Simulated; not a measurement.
# Lu2B2O7, PBE: a self-consistent calculation at fixed positions

Program: an electronic-structure code (development build), plane waves with its own PAW datasets. The cell is a slab in vacuum. It was generated, and needn't be a real material.

## Input

Lengths are in Å, energies in eV and positions fractional. Keys for the starting density, mixing and convergence are left out.

```yaml
crystal:
  lattice:
    - [4.46073, 0.0, 0.0]
    - [0.454537, 5.354638, 0.0]
    - [0.0, 0.0, 20.34248916]
  atoms:
    - { symbol: Lu, position: [0.066578, 0.247559, 0.42417722] }
    - { symbol: Lu, position: [0.22134, 0.472772, 0.5842255] }
    - { symbol: B, position: [0.784468, 0.02787, 0.55628415] }
    - { symbol: B, position: [0.532057, 0.694112, 0.45372939] }
    - { symbol: O, position: [0.640598, 0.848667, 0.50480557] }
    - { symbol: O, position: [0.539381, 0.130818, 0.60633727] }
    - { symbol: O, position: [0.749731, 0.579281, 0.40415204] }
    - { symbol: O, position: [0.940095, 0.21265, 0.5280119] }
    - { symbol: O, position: [0.266021, 0.909855, 0.39366273] }
    - { symbol: O, position: [0.344758, 0.499775, 0.47711223] }
    - { symbol: O, position: [0.0186, 0.824227, 0.5991335] }
kpoints:
  mp_grid: { grid: [4, 4, 1], shift: [0.5, 0.5, 0.0] }
magnetization:
  spin_polarized: false
scf:
  occupations: { method: fermi_dirac }
hamiltonian:
  pseudopotentials: { kind: paw }
  xc: pbe
basis:
  ecutwfc: 420
efield:
  axis: 3
  dipole_correction: true
```

## Result

- Free energy: -33753.4371 eV per cell, -3068.4943 eV per atom (its zero depends on the PAW datasets)
- Energy extrapolated to zero smearing: -33753.2683 eV per cell
- Valence electrons: 98
- k-points at the start of the run: 8
- Spin: not polarised

Electrons near each atom are the smooth valence density's integral over a sphere (radii in Å: Lu 1.40, B 1.15, O 0.95). The spheres may overlap, only waves up to 11 Å⁻¹ are summed, and the values aren't ionic charges.

| Atom | Electrons |
|---|---|
| Lu 1 | 23.02 |
| Lu 2 | 22.94 |
| B 3 | 4.23 |
| B 4 | 4.27 |
| O 5 | 5.80 |
| O 6 | 5.60 |
| O 7 | 5.65 |
| O 8 | 5.89 |
| O 9 | 5.49 |
| O 10 | 5.81 |
| O 11 | 5.61 |

Long-wave Fourier components of the smooth valence density, as its integral over the cell times exp(-iG·r), in electrons:

| h k l | d, Å | Re | Im |
|---|---|---|---|
| 0 0 1 | 20.343 | -85.7 | 1.77 |
| 0 0 2 | 10.171 | 53.6 | -2.42 |
| 0 0 3 | 6.781 | -13.6 | 1.44 |
| 0 1 0 | 5.355 | -14.1 | -17.6 |
| 0 1 1 | 5.178 | 9.51 | 11.0 |
| 0 1 -1 | 5.178 | 16.2 | 20.7 |
| 0 0 4 | 5.086 | -20.8 | 0.84 |
| 0 1 2 | 4.738 | -2.64 | -2.78 |
| 0 1 -2 | 4.738 | -15.4 | -19.2 |
| 1 0 0 | 4.445 | 19.0 | -23.8 |
| 1 0 1 | 4.342 | -12.7 | 15.6 |
| 1 0 -1 | 4.342 | -20.6 | 24.7 |
| 0 1 3 | 4.202 | -5.47 | -5.06 |
| 0 1 -3 | 4.202 | 11.8 | 12.7 |

This state isn't known to be the ground state.
